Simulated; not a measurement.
# Ag6K2Se4, a composed functional: a self-consistent calculation at fixed positions

Program: an electronic-structure code (development build), plane waves with its own PAW datasets. The cell is strained, with displaced atoms. It was generated, and needn't be a real material.

## Input

Lengths are in Å, energies in eV and positions fractional. Keys for the starting density, mixing and convergence are left out.

```yaml
crystal:
  lattice:
    - [-0.041682, 4.269396, 0.021153]
    - [8.174358, -2.21366, -0.018723]
    - [3.716586, -0.074048, -7.889724]
  atoms:
    - { symbol: Ag, position: [0.66775, 0.37751, 0.580907] }
    - { symbol: Ag, position: [0.308098, 0.62984, 0.423431] }
    - { symbol: K, position: [0.117157, 0.25781, 0.915047] }
    - { symbol: K, position: [0.907136, 0.749366, 0.060594] }
    - { symbol: Ag, position: [0.612352, 0.21407, 0.339167] }
    - { symbol: Ag, position: [0.389967, 0.808252, 0.63436] }
    - { symbol: Se, position: [0.497732, 0.031043, 0.781559] }
    - { symbol: Se, position: [0.479824, 0.986765, 0.202077] }
    - { symbol: Se, position: [0.167078, 0.402935, 0.293043] }
    - { symbol: Se, position: [0.774987, 0.572846, 0.709756] }
    - { symbol: Ag, position: [0.026017, 0.065139, 0.622608] }
    - { symbol: Ag, position: [0.961714, 0.890759, 0.391758] }
kpoints:
  mp_grid: { grid: [5, 3, 3], shift: [0.0, 0.5, 0.0] }
magnetization:
  spin_polarized: false
scf:
  occupations: { method: fermi_dirac }
  lower_state_search: "off"
hamiltonian:
  pseudopotentials: { kind: paw }
  xc: { exchange: r2scan, correlation: pbe }
basis:
  ecutwfc: 500
```

## Result

- Free energy: -70622.5140 eV per cell, -5885.2095 eV per atom (its zero depends on the PAW datasets)
- Energy extrapolated to zero smearing: -70622.5121 eV per cell
- Valence electrons: 196
- k-points at the start of the run: 23
- Spin: not polarised

Electrons near each atom are the smooth valence density's integral over a sphere (radii in Å: Ag 1.40, K 1.40, Se 1.40). The spheres may overlap, only waves up to 11 Å⁻¹ are summed, and the values aren't ionic charges.

| Atom | Electrons |
|---|---|
| Ag 1 | 18.23 |
| Ag 2 | 18.11 |
| K 3 | 7.86 |
| K 4 | 7.85 |
| Ag 5 | 18.15 |
| Ag 6 | 18.09 |
| Se 7 | 15.26 |
| Se 8 | 15.16 |
| Se 9 | 15.16 |
| Se 10 | 15.21 |
| Ag 11 | 18.16 |
| Ag 12 | 18.12 |

Long-wave Fourier components of the smooth valence density, as its integral over the cell times exp(-iG·r), in electrons:

| h k l | d, Å | Re | Im |
|---|---|---|---|
| 0 0 1 | 7.886 | -65.1 | 1.37 |
| 0 1 0 | 7.372 | 18.8 | 0.39 |
| 0 1 1 | 7.108 | 0.13 | -2.85 |
| 0 1 -1 | 4.510 | 12.6 | -6.64 |
| 0 1 2 | 4.329 | -2.05 | 5.25 |
| 1 -1 0 | 4.115 | -20.5 | -8.56 |
| 1 0 0 | 4.086 | -13.7 | -0.75 |
| 0 2 1 | 4.072 | 14.7 | 3.97 |
| 0 0 2 | 3.943 | -25.1 | -2.90 |
| 1 -1 -1 | 3.857 | -13.0 | -5.18 |
| 1 0 1 | 3.801 | -10.9 | -3.02 |
| 0 2 0 | 3.686 | 12.1 | 6.66 |
| 0 2 2 | 3.554 | -23.1 | -8.91 |
| 1 0 -1 | 3.476 | 16.4 | 3.02 |

This state isn't known to be the ground state.
